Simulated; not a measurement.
# Ag3IS, r2SCAN: a self-consistent calculation at fixed positions

Program: an electronic-structure code (development build), plane waves with its own PAW datasets. The cell is a crystal's, with a point defect. It was generated, and needn't be a real material.

## Input

Lengths are in Å, energies in eV and positions fractional. Keys for the starting density, mixing and convergence are left out.

```yaml
crystal:
  lattice:
    - [4.771933, -0.100018, -0.037689]
    - [-0.100018, 4.824694, 0.047805]
    - [-0.037689, 0.047805, 4.837686]
  atoms:
    - { symbol: Ag, position: [0.517162, 0.398393, 0.022774] }
    - { symbol: Ag, position: [0.023875, 0.517062, 0.39331] }
    - { symbol: I, position: [0.404194, 0.012723, 0.519528] }
    - { symbol: Ag, position: [0.000438, 0.000165, 0.998038] }
    - { symbol: S, position: [0.531522, 0.535595, 0.534065] }
kpoints:
  mp_grid: { grid: [4, 4, 4], shift: [0.0, 0.0, 0.5] }
magnetization:
  spin_polarized: false
scf:
  occupations: { method: fermi_dirac }
  lower_state_search: "off"
hamiltonian:
  pseudopotentials: { kind: paw }
  xc: r2scan
basis:
  ecutwfc: 500
```

## Result

- Free energy: -31242.6894 eV per cell, -6248.5379 eV per atom (its zero depends on the PAW datasets)
- Energy extrapolated to zero smearing: -31242.6669 eV per cell
- Valence electrons: 80
- k-points at the start of the run: 32
- Spin: not polarised

Electrons near each atom are the smooth valence density's integral over a sphere (radii in Å: Ag 1.40, I 1.40, S 1.32). The spheres may overlap, only waves up to 11 Å⁻¹ are summed, and the values aren't ionic charges.

| Atom | Electrons |
|---|---|
| Ag 1 | 18.05 |
| Ag 2 | 18.07 |
| I 3 | 15.22 |
| Ag 4 | 17.90 |
| S 5 | 5.63 |

Long-wave Fourier components of the smooth valence density, as the integral over the cell of the density times exp(-iG·r), in electrons:

| h k l | d, Å | Re | Im |
|---|---|---|---|
| 0 0 1 | 4.837 | 1.74 | -9.48 |
| 0 1 0 | 4.821 | -3.51 | -7.97 |
| 1 0 0 | 4.768 | 0.57 | -7.44 |
| 1 -1 0 | 3.463 | 4.65 | -15.8 |
| 0 1 1 | 3.448 | 5.21 | 1.83 |
| 1 0 -1 | 3.421 | 2.18 | 16.9 |
| 0 1 -1 | 3.382 | 5.72 | -19.9 |
| 1 0 1 | 3.370 | 1.28 | 0.54 |
| 1 1 0 | 3.322 | 5.42 | 3.53 |
| 1 -1 -1 | 2.849 | 35.7 | -8.65 |
| 1 -1 1 | 2.783 | 34.9 | 3.30 |
| 1 1 1 | 2.742 | 40.3 | 14.2 |
| 1 1 -1 | 2.735 | 33.3 | 3.70 |
| 0 0 2 | 2.418 | 32.3 | 4.90 |

This state isn't known to be the ground state.
